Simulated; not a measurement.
# Ca3Au6Ge6, revPBE: a self-consistent calculation at fixed positions

Program: an electronic-structure code (development build), plane waves with its own PAW datasets. The cell is a slab in vacuum. It was generated, and needn't be a real material.

## Input

Lengths are in Å, energies in eV and positions fractional. Keys for the starting density, mixing and convergence are left out.

```yaml
crystal:
  lattice:
    - [5.894122, 0.0, 0.0]
    - [2.769752, -5.561932, 0.0]
    - [0.0, 0.0, 24.74995373]
  atoms:
    - { symbol: Ca, position: [0.613302, 0.65636, 0.40782673] }
    - { symbol: Ca, position: [0.167507, 0.107719, 0.53456183] }
    - { symbol: Ca, position: [0.685203, 0.611044, 0.65656502] }
    - { symbol: Au, position: [0.128404, 0.62573, 0.34343499] }
    - { symbol: Au, position: [0.653103, 0.120005, 0.47121274] }
    - { symbol: Au, position: [0.153859, 0.628089, 0.5968085] }
    - { symbol: Au, position: [0.618807, 0.126118, 0.34491404] }
    - { symbol: Au, position: [0.135366, 0.621513, 0.47126713] }
    - { symbol: Au, position: [0.671559, 0.108267, 0.5951898] }
    - { symbol: Ge, position: [0.037294, 0.98414, 0.4076656] }
    - { symbol: Ge, position: [0.541645, 0.506108, 0.53494183] }
    - { symbol: Ge, position: [0.043563, 0.011549, 0.65373043] }
    - { symbol: Ge, position: [0.261026, 0.248809, 0.41327098] }
    - { symbol: Ge, position: [0.760864, 0.737471, 0.53366486] }
    - { symbol: Ge, position: [0.290599, 0.231802, 0.65375863] }
kpoints:
  mp_grid: { grid: [4, 3, 1], shift: [0.5, 0.5, 0.0] }
magnetization:
  spin_polarized: false
scf:
  occupations: { method: fermi_dirac }
  lower_state_search: "off"
hamiltonian:
  pseudopotentials: { kind: paw }
  xc: revpbe
efield:
  axis: 3
  dipole_correction: true
basis:
  ecutwfc: 420
```

## Result

- Free energy: -110213.6795 eV per cell, -7347.5786 eV per atom (its zero depends on the PAW datasets)
- Energy extrapolated to zero smearing: -110213.5743 eV per cell
- Valence electrons: 228
- k-points at the start of the run: 6
- Spin: not polarised

Electrons near each atom are the smooth valence density's integral over a sphere (radii in Å: Ca 1.40, Au 1.40, Ge 1.40). The spheres may overlap, only waves up to 11 Å⁻¹ are summed, and the values aren't ionic charges.

| Atom | Electrons |
|---|---|
| Ca 1 | 8.33 |
| Ca 2 | 8.40 |
| Ca 3 | 8.31 |
| Au 4 | 17.74 |
| Au 5 | 17.98 |
| Au 6 | 17.99 |
| Au 7 | 17.75 |
| Au 8 | 18.01 |
| Au 9 | 18.02 |
| Ge 10 | 13.04 |
| Ge 11 | 13.11 |
| Ge 12 | 13.00 |
| Ge 13 | 13.10 |
| Ge 14 | 13.21 |
| Ge 15 | 12.96 |

Long-wave Fourier components of the smooth valence density, as its integral over the cell times exp(-iG·r), in electrons:

| h k l | d, Å | Re | Im |
|---|---|---|---|
| 0 0 1 | 24.750 | -179 | 2.24 |
| 0 0 2 | 12.375 | 69.3 | -3.75 |
| 0 0 3 | 8.250 | 23.5 | 3.52 |
| 0 0 4 | 6.188 | -48.3 | -0.91 |
| 0 1 0 | 5.562 | 10.1 | -3.31 |
| 0 1 1 | 5.427 | -3.47 | 1.00 |
| 0 1 -1 | 5.427 | -7.65 | -1.26 |
| 1 0 0 | 5.276 | 6.01 | -8.23 |
| 1 0 1 | 5.160 | -3.79 | 4.65 |
| 1 0 -1 | 5.160 | -1.66 | 1.78 |
| 1 1 0 | 5.139 | 3.42 | 65.2 |
| 0 1 2 | 5.073 | -4.00 | 9.48 |
| 0 1 -2 | 5.073 | -5.65 | 5.52 |
| 1 1 1 | 5.032 | 16.6 | -49.9 |

This state isn't known to be the ground state.
